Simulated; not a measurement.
# Sc3YAs3La3, RPBE: a self-consistent calculation at fixed positions

Program: an electronic-structure code (development build), plane waves with its own PAW datasets. The cell is a stack of two films. It was generated, and needn't be a real material.

## Input

Lengths are in Å, energies in eV and positions fractional. Keys for the starting density, mixing and convergence are left out.

```yaml
crystal:
  lattice:
    - [4.407611, 0.002509, 0.013145]
    - [-0.002509, -4.179108, -0.139576]
    - [0.044208, 0.469411, 14.218873]
  atoms:
    - { symbol: Sc, position: [0.022874, 0.296997, 0.06587] }
    - { symbol: Sc, position: [0.502602, 0.778463, 0.062706] }
    - { symbol: Sc, position: [0.012666, 0.760634, 0.210601] }
    - { symbol: "Y", position: [0.535023, 0.263416, 0.218655] }
    - { symbol: As, position: [0.300959, 0.756097, 0.441385] }
    - { symbol: As, position: [0.785603, 0.251329, 0.649872] }
    - { symbol: As, position: [0.326353, 0.716492, 0.869653] }
    - { symbol: La, position: [0.779312, 0.239055, 0.435223] }
    - { symbol: La, position: [0.284686, 0.751486, 0.637816] }
    - { symbol: La, position: [0.806388, 0.22933, 0.872313] }
kpoints:
  mp_grid: { grid: [4, 4, 2], shift: [0.5, 0.5, 0.0] }
magnetization:
  spin_polarized: false
scf:
  occupations: { method: fermi_dirac }
  lower_state_search: "off"
hamiltonian:
  pseudopotentials: { kind: paw }
  xc: rpbe
basis:
  ecutwfc: 420
```

## Result

- Free energy: -43646.8014 eV per cell, -4364.6801 eV per atom (its zero depends on the PAW datasets)
- Energy extrapolated to zero smearing: -43646.6574 eV per cell
- Valence electrons: 122
- k-points at the start of the run: 16
- Spin: not polarised

Electrons near each atom are the smooth valence density's integral over a sphere (radii in Å: Sc 1.40, Y 1.40, As 1.40, La 1.40). The spheres may overlap, only waves up to 11 Å⁻¹ are summed, and the values aren't ionic charges.

| Atom | Electrons |
|---|---|
| Sc 1 | 9.75 |
| Sc 2 | 9.66 |
| Sc 3 | 9.70 |
| Y 4 | 9.14 |
| As 5 | 14.18 |
| As 6 | 14.17 |
| As 7 | 14.14 |
| La 8 | 8.25 |
| La 9 | 8.24 |
| La 10 | 8.27 |

Long-wave Fourier components of the smooth valence density, as its integral over the cell times exp(-iG·r), in electrons:

| h k l | d, Å | Re | Im |
|---|---|---|---|
| 0 0 1 | 14.195 | 2.89 | -0.44 |
| 0 0 2 | 7.098 | 5.70 | -5.96 |
| 0 0 3 | 4.732 | -9.52 | -0.89 |
| 1 0 0 | 4.407 | -3.99 | -4.43 |
| 1 0 1 | 4.216 | -2.56 | -3.35 |
| 1 0 -1 | 4.202 | 2.37 | -0.49 |
| 0 1 0 | 4.172 | -1.87 | 6.63 |
| 0 1 -1 | 4.077 | -6.17 | 3.28 |
| 0 1 1 | 3.933 | 0.73 | 0.99 |
| 1 0 2 | 3.755 | 10.2 | -15.5 |
| 1 0 -2 | 3.734 | -16.7 | -0.29 |
| 0 1 -2 | 3.706 | 14.4 | 7.13 |
| 0 0 4 | 3.549 | -22.0 | 18.9 |
| 0 1 2 | 3.497 | -13.9 | 6.14 |

This state isn't known to be the ground state.
